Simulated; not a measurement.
# Fe2Ag2Se2, LDA +U: a self-consistent calculation at fixed positions

Program: an electronic-structure code (development build), plane waves with its own PAW datasets. The cell is a known structure type with other elements put in, at an estimated volume. It was generated, and needn't be a real material.

## Input

Lengths are in Å, energies in eV and positions fractional. Keys for the starting density, mixing and convergence are left out.

```yaml
crystal:
  lattice:
    - [4.068716, 0.0, 0.0]
    - [0.0, 4.034025, 0.0]
    - [0.0, 0.0, 6.254225]
  atoms:
    - { symbol: Fe, position: [0.25, 0.75, 0.105], spin: 4.0 }
    - { symbol: Fe, position: [0.75, 0.25, 0.895], spin: 4.0 }
    - { symbol: Ag, position: [0.25, 0.25, 0.449] }
    - { symbol: Ag, position: [0.75, 0.75, 0.551] }
    - { symbol: Se, position: [0.25, 0.25, 0.873] }
    - { symbol: Se, position: [0.75, 0.75, 0.127] }
kpoints:
  mp_grid: { grid: [5, 5, 3], shift: [0.0, 0.5, 0.0] }
magnetization:
  spin_polarized: true
scf:
  occupations: { method: fermi_dirac, width: 0.0221 }
  lower_state_search: full
hamiltonian:
  pseudopotentials: { kind: paw }
  xc: lda
  hubbard:
    projectors: all-electron-ortho-atomic
    sites:
      - { species: Fe, l: d, u_eff: 5.96 }
      - { species: Se, l: p, u_eff: 0.0 }
    v: [{ species: [Fe, Se], l: [d, p], v: 1.19, r_cut: 2.447 }]
basis:
  ecutwfc: 420
```

## Result

- Free energy: -34512.2955 eV per cell, -5752.0492 eV per atom (its zero depends on the PAW datasets)
- Energy extrapolated to zero smearing: -34512.2947 eV per cell
- Valence electrons: 102
- k-points at the start of the run: 38 (the crystal's symmetry wasn't imposed)
- Spin: collinear
- Total spin moment of the cell: about 0.1 μB

Electrons near each atom are the smooth valence density's integral over a sphere (radii in Å: Fe 1.40, Ag 1.40, Se 1.40). The spheres may overlap, only waves up to 11 Å⁻¹ are summed, and the values aren't ionic charges. The spin moments are the program's own, from other spheres that don't overlap.

| Atom | Electrons | Spin moment, μB |
|---|---|---|
| Fe 1 | 16.51 | -2.26 |
| Fe 2 | 16.50 | 2.27 |
| Ag 3 | 17.98 | 0.01 |
| Ag 4 | 17.97 | -0.01 |
| Se 5 | 15.83 | 0.04 |
| Se 6 | 15.85 | -0.01 |

Long-wave Fourier components of the smooth valence density, as its integral over the cell times exp(-iG·r), in electrons:

| h k l | d, Å | Re | Im |
|---|---|---|---|
| 0 0 1 | 6.254 | 10.8 | 0.01 |
| 1 0 0 | 4.069 | 0.01 | -0.04 |
| 0 1 0 | 4.034 | 0.00 | 0.02 |
| 1 0 1 | 3.410 | -6.83 | -0.02 |
| 1 0 -1 | 3.410 | 6.83 | -0.01 |
| 0 1 1 | 3.390 | 23.2 | 0.01 |
| 0 1 -1 | 3.390 | -23.2 | 0.00 |
| 0 0 2 | 3.127 | 26.1 | 0.03 |
| 1 1 0 | 2.865 | -23.0 | 0.00 |
| 1 -1 0 | 2.865 | 23.1 | 0.01 |
| 1 1 1 | 2.604 | 24.2 | -0.03 |
| 1 1 -1 | 2.604 | 24.2 | 0.02 |
| 1 -1 1 | 2.604 | -24.1 | -0.02 |
| 1 -1 -1 | 2.604 | -24.2 | 0.02 |

This state isn't known to be the ground state.
